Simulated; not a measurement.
# Eu4Pd4Ge4, PBE: a self-consistent calculation at fixed positions

Program: an electronic-structure code (development build), plane waves with its own PAW datasets. The cell is a slab in vacuum. It was generated, and needn't be a real material.

## Input

Lengths are in Å, energies in eV and positions fractional. Keys for the starting density, mixing and convergence are left out.

```yaml
crystal:
  lattice:
    - [6.209525, 0.0, 0.0]
    - [-0.002337, -6.254528, 0.0]
    - [0.0, 0.0, 23.26788645]
  atoms:
    - { symbol: Eu, position: [0.168924, 0.071482, 0.53946764] }
    - { symbol: Eu, position: [0.635982, 0.837325, 0.62339303] }
    - { symbol: Eu, position: [0.877755, 0.528543, 0.46946296] }
    - { symbol: Eu, position: [0.385473, 0.780549, 0.38637146] }
    - { symbol: Pd, position: [0.090974, 0.592518, 0.60034317] }
    - { symbol: Pd, position: [0.584787, 0.288152, 0.56119784] }
    - { symbol: Pd, position: [0.887103, 0.001197, 0.40766022] }
    - { symbol: Pd, position: [0.41212, 0.281985, 0.44802794] }
    - { symbol: Ge, position: [0.151289, 0.294921, 0.36531036] }
    - { symbol: Ge, position: [0.609285, 0.022144, 0.48426722] }
    - { symbol: Ge, position: [0.86517, 0.337743, 0.63468964] }
    - { symbol: Ge, position: [0.3641, 0.581551, 0.52087513] }
kpoints:
  mp_grid: { grid: [3, 3, 1], shift: [0.5, 0.5, 0.0] }
magnetization:
  spin_polarized: false
scf:
  occupations: { method: fermi_dirac, width: 0.1401 }
  lower_state_search: "off"
hamiltonian:
  pseudopotentials: { kind: paw }
  xc: pbe
efield:
  axis: 3
  dipole_correction: true
basis:
  ecutwfc: 420
```

## Result

- Free energy: -80115.0870 eV per cell, -6676.2573 eV per atom (its zero depends on the PAW datasets)
- Energy extrapolated to zero smearing: -80112.2920 eV per cell
- Valence electrons: 196
- k-points at the start of the run: 5
- Spin: not polarised

Electrons near each atom are the smooth valence density's integral over a sphere (radii in Å: Eu 1.40, Pd 1.40, Ge 1.40). The spheres may overlap, only waves up to 11 Å⁻¹ are summed, and the values aren't ionic charges.

| Atom | Electrons |
|---|---|
| Eu 1 | 14.72 |
| Eu 2 | 14.64 |
| Eu 3 | 14.64 |
| Eu 4 | 14.66 |
| Pd 5 | 17.32 |
| Pd 6 | 17.44 |
| Pd 7 | 17.17 |
| Pd 8 | 17.55 |
| Ge 9 | 12.72 |
| Ge 10 | 13.32 |
| Ge 11 | 12.99 |
| Ge 12 | 13.01 |

Long-wave Fourier components of the smooth valence density, as the integral over the cell of the density times exp(-iG·r), in electrons:

| h k l | d, Å | Re | Im |
|---|---|---|---|
| 0 0 1 | 23.268 | -166 | 3.83 |
| 0 0 2 | 11.634 | 93.8 | -4.81 |
| 0 0 3 | 7.756 | -16.5 | 2.31 |
| 0 1 0 | 6.255 | -4.11 | -18.9 |
| 1 0 0 | 6.210 | -6.69 | -2.07 |
| 0 1 1 | 6.040 | -0.75 | 4.41 |
| 0 1 -1 | 6.040 | 6.95 | 30.4 |
| 1 0 1 | 6.000 | -6.16 | 3.83 |
| 1 0 -1 | 6.000 | 26.2 | 1.14 |
| 0 0 4 | 5.817 | -30.8 | 1.83 |
| 0 1 2 | 5.509 | 3.84 | 6.08 |
| 0 1 -2 | 5.509 | -6.01 | -34.5 |
| 1 0 2 | 5.478 | 0.90 | -5.13 |
| 1 0 -2 | 5.478 | -35.6 | -1.52 |

This state isn't known to be the ground state. Spin polarisation was switched off, and a magnetic state may lie much lower.
